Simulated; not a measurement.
# Nd2F2O4Se2, r2SCAN +U: a self-consistent calculation at fixed positions

Program: an electronic-structure code (development build), plane waves with its own PAW datasets. The cell is a known structure type with other elements put in, at an estimated volume. It was generated, and needn't be a real material.

## Input

Lengths are in Å, energies in eV and positions fractional. Keys for the starting density, mixing and convergence are left out.

```yaml
crystal:
  lattice:
    - [7.01038101, 0.0, 0.0]
    - [0.0, 5.7347882, 0.0]
    - [-1.39423713, 0.0, 4.52081587]
  atoms:
    - { symbol: Nd, position: [0.2854, 0.25, 0.1543] }
    - { symbol: Nd, position: [0.7146, 0.75, 0.8457] }
    - { symbol: F, position: [0.877, 0.25, 0.766] }
    - { symbol: F, position: [0.123, 0.75, 0.234] }
    - { symbol: O, position: [0.6976, 0.0422, 0.3319] }
    - { symbol: O, position: [0.3024, 0.5422, 0.6681] }
    - { symbol: O, position: [0.3024, 0.9578, 0.6681] }
    - { symbol: O, position: [0.6976, 0.4578, 0.3319] }
    - { symbol: Se, position: [0.8305, 0.25, 0.4221] }
    - { symbol: Se, position: [0.1695, 0.75, 0.5779] }
kpoints:
  mp_grid: { grid: [3, 3, 4], shift: [0.0, 0.0, 0.5] }
magnetization:
  spin_polarized: true
scf:
  occupations: { method: fermi_dirac }
hamiltonian:
  pseudopotentials: { kind: paw }
  xc: r2scan
  hubbard:
    projectors: all-electron-ortho-atomic
    sites: [{ species: Nd, l: f, u_eff: 5.08 }]
basis:
  ecutwfc: 500
```

## Result

- Free energy: -29532.2197 eV per cell, -2953.2220 eV per atom (its zero depends on the PAW datasets)
- Energy extrapolated to zero smearing: -29532.1590 eV per cell
- Valence electrons: 98
- k-points at the start of the run: 12
- Spin: collinear
- Total spin moment of the cell: about 9.8 μB

Electrons near each atom are the smooth valence density's integral over a sphere (radii in Å: Nd 1.40, F 0.96, O 0.95, Se 1.40). The spheres may overlap, only waves up to 11 Å⁻¹ are summed, and the values aren't ionic charges. The spin moments are the program's own, from other spheres that don't overlap.

| Atom | Electrons | Spin moment, μB |
|---|---|---|
| Nd 1 | 11.66 | 4.02 |
| Nd 2 | 11.66 | 4.02 |
| F 3 | 6.98 | 0.04 |
| F 4 | 6.98 | 0.04 |
| O 5 | 6.08 | 0.02 |
| O 6 | 6.08 | 0.02 |
| O 7 | 6.08 | 0.02 |
| O 8 | 6.08 | 0.02 |
| Se 9 | 19.49 | 0.01 |
| Se 10 | 19.49 | 0.01 |

Long-wave Fourier components of the smooth valence density, as its integral over the cell times exp(-iG·r), in electrons:

| h k l | d, Å | Re | Im |
|---|---|---|---|
| 1 0 0 | 6.699 | 11.1 | 0.00 |
| 0 0 1 | 4.521 | -21.1 | 0.00 |
| 1 0 -1 | 4.396 | -13.3 | 0.00 |
| 1 1 0 | 4.356 | 17.6 | 0.00 |
| 1 -1 0 | 4.356 | -17.6 | 0.00 |
| 0 1 1 | 3.550 | -17.5 | 0.00 |
| 0 1 -1 | 3.550 | 17.5 | 0.00 |
| 1 1 -1 | 3.489 | -35.3 | 0.00 |
| 1 -1 -1 | 3.489 | 35.3 | 0.00 |
| 2 0 0 | 3.349 | -40.3 | 0.00 |
| 1 0 1 | 3.321 | -2.66 | 0.00 |
| 2 0 -1 | 3.176 | 16.9 | 0.00 |
| 2 1 0 | 2.892 | 31.1 | 0.00 |
| 2 -1 0 | 2.892 | -31.1 | 0.00 |

This state isn't known to be the ground state. An open f shell has many self-consistent states, and a run often ends in a higher one.
